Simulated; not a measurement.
# B4F8, a composed functional: a self-consistent calculation at fixed positions

Program: an electronic-structure code (development build), plane waves with its own PAW datasets. The cell is a crystal's, with a point defect. It was generated, and needn't be a real material.

## Input

Lengths are in Å, energies in eV and positions fractional. Keys for the starting density, mixing and convergence are left out.

```yaml
crystal:
  lattice:
    - [5.445014, -0.012457, -0.000461]
    - [-0.014828, 6.490444, -0.006202]
    - [-1.037132, -0.002103, 4.687716]
  atoms:
    - { symbol: B, position: [0.63265, 0.061857, 0.496441] }
    - { symbol: F, position: [0.86706, 0.564908, 0.006953] }
    - { symbol: B, position: [0.372482, 0.942504, 0.510964] }
    - { symbol: B, position: [0.133591, 0.440341, 0.996777] }
    - { symbol: F, position: [0.728586, 0.20475, 0.682586] }
    - { symbol: F, position: [0.764862, 0.701302, 0.821305] }
    - { symbol: F, position: [0.266019, 0.798011, 0.323116] }
    - { symbol: F, position: [0.232574, 0.300212, 0.186793] }
    - { symbol: B, position: [0.743127, 0.036138, 0.28941] }
    - { symbol: F, position: [0.745443, 0.53281, 0.216666] }
    - { symbol: F, position: [0.242434, 0.96145, 0.716883] }
    - { symbol: F, position: [0.246937, 0.46223, 0.783423] }
kpoints:
  mp_grid: { grid: [4, 3, 4], shift: [0.5, 0.0, 0.0] }
magnetization:
  spin_polarized: false
scf:
  occupations: { method: fermi_dirac }
  lower_state_search: "off"
hamiltonian:
  pseudopotentials: { kind: paw }
  xc: { exchange: pbe, correlation: none }
basis:
  ecutwfc: 420
```

## Result

- Free energy: -6984.9991 eV per cell, -582.0833 eV per atom (its zero depends on the PAW datasets)
- Energy extrapolated to zero smearing: -6984.8746 eV per cell
- Valence electrons: 68
- k-points at the start of the run: 24
- Spin: not polarised

Electrons near each atom are the smooth valence density's integral over a sphere (radii in Å: B 1.15, F 0.96). The spheres may overlap, only waves up to 11 Å⁻¹ are summed, and the values aren't ionic charges.

| Atom | Electrons |
|---|---|
| B 1 | 4.91 |
| F 2 | 7.30 |
| B 3 | 5.06 |
| B 4 | 5.08 |
| F 5 | 6.83 |
| F 6 | 6.95 |
| F 7 | 6.82 |
| F 8 | 6.81 |
| B 9 | 2.86 |
| F 10 | 6.88 |
| F 11 | 6.81 |
| F 12 | 6.81 |

Long-wave Fourier components of the smooth valence density, as its integral over the cell times exp(-iG·r), in electrons:

| h k l | d, Å | Re | Im |
|---|---|---|---|
| 0 1 0 | 6.490 | -7.69 | 2.44 |
| 1 0 0 | 5.316 | 2.33 | -0.94 |
| 0 0 1 | 4.688 | 4.23 | 3.95 |
| 1 -1 0 | 4.123 | -5.67 | -8.24 |
| 1 1 0 | 4.103 | -9.32 | -5.36 |
| 1 0 -1 | 3.967 | 10.3 | 3.83 |
| 0 1 -1 | 3.804 | -17.5 | -2.82 |
| 0 1 1 | 3.797 | -15.9 | 5.84 |
| 1 -1 -1 | 3.388 | 12.3 | -2.25 |
| 1 1 -1 | 3.382 | -8.66 | -2.48 |
| 0 2 0 | 3.245 | 4.69 | -0.57 |
| 1 0 1 | 3.191 | 5.26 | 4.10 |
| 1 -1 1 | 2.868 | 7.67 | -3.80 |
| 1 1 1 | 2.858 | -19.1 | 0.08 |

This state isn't known to be the ground state.
